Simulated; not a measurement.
# As2Ge2Nb2, a composed functional: a self-consistent calculation at fixed positions

Program: an electronic-structure code (development build), plane waves with its own PAW datasets. The cell is a known structure type with other elements put in, at an estimated volume. It was generated, and needn't be a real material.

## Input

Lengths are in Å, energies in eV and positions fractional. Keys for the starting density, mixing and convergence are left out.

```yaml
crystal:
  lattice:
    - [3.538708, 0.0, 0.0]
    - [0.0, 3.538708, 0.0]
    - [0.0, 0.0, 8.00761]
  atoms:
    - { symbol: As, position: [0.25, 0.25, 0.6117] }
    - { symbol: As, position: [0.75, 0.75, 0.3883] }
    - { symbol: Ge, position: [0.75, 0.25, 0.0] }
    - { symbol: Ge, position: [0.25, 0.75, 0.0] }
    - { symbol: Nb, position: [0.25, 0.25, 0.2558] }
    - { symbol: Nb, position: [0.75, 0.75, 0.7442] }
kpoints:
  mp_grid: { grid: [3, 3, 1], shift: [0, 0, 0] }
magnetization:
  spin_polarized: false
scf:
  occupations: { method: fermi_dirac }
hamiltonian:
  pseudopotentials: { kind: paw }
  xc:
    exchange: hjs_pbesol
    correlation: pbesol
    exx: { coeff: 0.176, omega: 0.28 }
basis:
  ecutwfc: 420
```

## Result

The hybrid ran on the mesh above. Its free energy and density were then corrected to a 5×5×3 mesh, by adding the change that a PBEsol run showed between the two meshes.

- Free energy: -27188.7668 eV per cell, -4531.4611 eV per atom (its zero depends on the PAW datasets)
- Valence electrons: 84
- k-points at the start of the run: 3
- Spin: not polarised

Electrons near each atom are the smooth valence density's integral over a sphere (radii in Å: As 1.40, Ge 1.40, Nb 1.40). The spheres may overlap, only waves up to 11 Å⁻¹ are summed, and the values aren't ionic charges.

| Atom | Electrons |
|---|---|
| As 1 | 14.21 |
| As 2 | 14.21 |
| Ge 3 | 13.45 |
| Ge 4 | 13.45 |
| Nb 5 | 11.41 |
| Nb 6 | 11.41 |

Long-wave Fourier components of the smooth valence density, as its integral over the cell times exp(-iG·r), in electrons:

| h k l | d, Å | Re | Im |
|---|---|---|---|
| 0 0 1 | 8.008 | 3.95 | 0.00 |
| 0 0 2 | 4.004 | 8.59 | 0.00 |
| 0 1 1 | 3.237 | -1.05 | 0.00 |
| 0 1 -1 | 3.237 | 1.05 | 0.00 |
| 1 0 1 | 3.237 | -1.05 | 0.00 |
| 1 0 -1 | 3.237 | 1.05 | 0.00 |
| 0 0 3 | 2.669 | 28.6 | 0.00 |
| 0 1 2 | 2.651 | -17.4 | 0.00 |
| 0 1 -2 | 2.651 | 17.4 | 0.00 |
| 1 0 2 | 2.651 | -17.4 | 0.00 |
| 1 0 -2 | 2.651 | 17.4 | 0.00 |
| 1 1 0 | 2.502 | -11.0 | 0.00 |
| 1 -1 0 | 2.502 | 11.0 | 0.00 |
| 1 1 1 | 2.388 | 30.0 | 0.00 |

This state isn't known to be the ground state.
